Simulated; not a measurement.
# Ni4Sn4, PBE with spin-orbit coupling: a self-consistent calculation at fixed positions

Program: an electronic-structure code (development build), plane waves with its own PAW datasets. The cell is a known structure type with other elements put in, at an estimated volume. It was generated, and needn't be a real material.

## Input

Lengths are in Å, energies in eV and positions fractional. Keys for the starting density, mixing and convergence are left out.

```yaml
crystal:
  lattice:
    - [6.303455, 0.0, 0.0]
    - [0.0, 5.837015, 0.0]
    - [0.0, 0.0, 3.718507]
  atoms:
    - { symbol: Ni, position: [0.19, 0.005, 0.25] }
    - { symbol: Ni, position: [0.81, 0.995, 0.75] }
    - { symbol: Ni, position: [0.69, 0.495, 0.75] }
    - { symbol: Ni, position: [0.31, 0.505, 0.25] }
    - { symbol: Sn, position: [0.583, 0.188, 0.25] }
    - { symbol: Sn, position: [0.417, 0.812, 0.75] }
    - { symbol: Sn, position: [0.083, 0.312, 0.75] }
    - { symbol: Sn, position: [0.917, 0.688, 0.25] }
kpoints:
  mp_grid: { grid: [3, 3, 5], shift: [0.0, 0.0, 0.5] }
magnetization:
  noncollinear: true
  spin_orbit: true
scf:
  occupations: { method: fermi_dirac, width: 0.0293 }
hamiltonian:
  pseudopotentials: { kind: paw_fr }
  xc: pbe
basis:
  ecutwfc: 420
```

## Result

- Free energy: -47466.8411 eV per cell, -5933.3551 eV per atom (its zero depends on the PAW datasets)
- Energy extrapolated to zero smearing: -47466.8353 eV per cell
- Valence electrons: 128
- k-points at the start of the run: 12
- Spin: spinor wavefunctions, with every site's spin moment under 0.01 μB

Electrons near each atom are the smooth valence density's integral over a sphere (radii in Å: Ni 1.38, Sn 1.40). The spheres may overlap, only waves up to 11 Å⁻¹ are summed, and the values aren't ionic charges.

| Atom | Electrons |
|---|---|
| Ni 1 | 17.71 |
| Ni 2 | 17.71 |
| Ni 3 | 17.71 |
| Ni 4 | 17.71 |
| Sn 5 | 12.42 |
| Sn 6 | 12.42 |
| Sn 7 | 12.42 |
| Sn 8 | 12.42 |

Long-wave Fourier components of the smooth valence density, as the integral over the cell of the density times exp(-iG·r), in electrons:

| h k l | d, Å | Re | Im |
|---|---|---|---|
| 1 1 0 | 4.283 | 9.22 | 0.00 |
| 1 -1 0 | 4.283 | 9.22 | 0.00 |
| 1 0 1 | 3.203 | -35.1 | 0.00 |
| 1 0 -1 | 3.203 | 35.1 | 0.00 |
| 2 0 0 | 3.152 | -23.7 | 0.00 |
| 0 2 0 | 2.918 | 31.1 | 0.00 |
| 1 1 1 | 2.808 | 24.0 | 0.00 |
| 1 1 -1 | 2.808 | -24.0 | 0.00 |
| 1 -1 1 | 2.808 | -24.0 | 0.00 |
| 1 -1 -1 | 2.808 | 24.0 | 0.00 |
| 2 1 0 | 2.773 | -25.3 | 0.00 |
| 2 -1 0 | 2.773 | 25.3 | 0.00 |
| 1 2 0 | 2.648 | 7.25 | 0.00 |
| 1 -2 0 | 2.648 | -7.25 | 0.00 |

This state isn't known to be the ground state.
